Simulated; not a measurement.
# Se4Mn3Ta, PBE: a self-consistent calculation at fixed positions

Program: an electronic-structure code (development build), plane waves with its own PAW datasets. The cell is a known structure type with other elements put in, then strained and with its atoms displaced. It was generated, and needn't be a real material.

## Input

Lengths are in Å, energies in eV and positions fractional. Keys for the starting density, mixing and convergence are left out.

```yaml
crystal:
  lattice:
    - [-3.685782, 3.46376, 3.648493]
    - [3.54549, -3.754905, 3.799347]
    - [3.678675, 3.747799, -3.939638]
  atoms:
    - { symbol: Se, position: [0.381964, 0.403604, 0.379871] }
    - { symbol: Se, position: [0.601852, 0.993155, 0.983003] }
    - { symbol: Se, position: [0.076028, 0.004203, 0.651594] }
    - { symbol: Se, position: [0.972152, 0.545528, 0.965186] }
    - { symbol: Mn, position: [0.073631, 0.545161, 0.518206] }
    - { symbol: Mn, position: [0.51486, 0.04363, 0.466757] }
    - { symbol: Mn, position: [0.543842, 0.581398, 0.052459] }
    - { symbol: Ta, position: [0.998686, 0.000598, 0.992919] }
kpoints:
  mp_grid: { grid: [4, 4, 4], shift: [0.5, 0.5, 0.5] }
magnetization:
  spin_polarized: false
scf:
  occupations: { method: fermi_dirac }
  lower_state_search: "off"
hamiltonian:
  pseudopotentials: { kind: paw }
  xc: pbe
basis:
  ecutwfc: 420
```

## Result

- Free energy: -43496.9431 eV per cell, -5437.1179 eV per atom (its zero depends on the PAW datasets)
- Energy extrapolated to zero smearing: -43496.5038 eV per cell
- Valence electrons: 122
- k-points at the start of the run: 32
- Spin: not polarised

Electrons near each atom are the smooth valence density's integral over a sphere (radii in Å: Se 1.40, Mn 1.40, Ta 1.40). The spheres may overlap, only waves up to 11 Å⁻¹ are summed, and the values aren't ionic charges.

| Atom | Electrons |
|---|---|
| Se 1 | 15.07 |
| Se 2 | 14.99 |
| Se 3 | 14.97 |
| Se 4 | 14.79 |
| Mn 5 | 13.85 |
| Mn 6 | 13.74 |
| Mn 7 | 13.76 |
| Ta 8 | 11.19 |

Long-wave Fourier components of the smooth valence density, as its integral over the cell times exp(-iG·r), in electrons:

| h k l | d, Å | Re | Im |
|---|---|---|---|
| 0 1 -1 | 5.385 | 5.69 | -1.55 |
| 1 0 -1 | 5.279 | 2.42 | 1.80 |
| 1 -1 0 | 5.107 | 0.04 | 1.57 |
| 0 0 1 | 5.086 | 5.73 | 1.25 |
| 0 1 0 | 5.080 | 1.64 | 2.72 |
| 1 0 0 | 4.974 | 0.70 | -5.96 |
| 1 1 -1 | 3.713 | -4.69 | -19.0 |
| 1 -1 -1 | 3.610 | -0.37 | 11.7 |
| 1 -1 1 | 3.597 | 11.5 | 1.92 |
| 1 1 -2 | 3.125 | -3.68 | 33.9 |
| 0 1 -2 | 3.049 | -13.6 | 16.2 |
| 0 2 -1 | 3.046 | -0.33 | -16.8 |
| 1 0 -2 | 3.034 | -4.98 | 22.2 |
| 1 -2 1 | 3.018 | 0.56 | 31.7 |

This state isn't known to be the ground state.
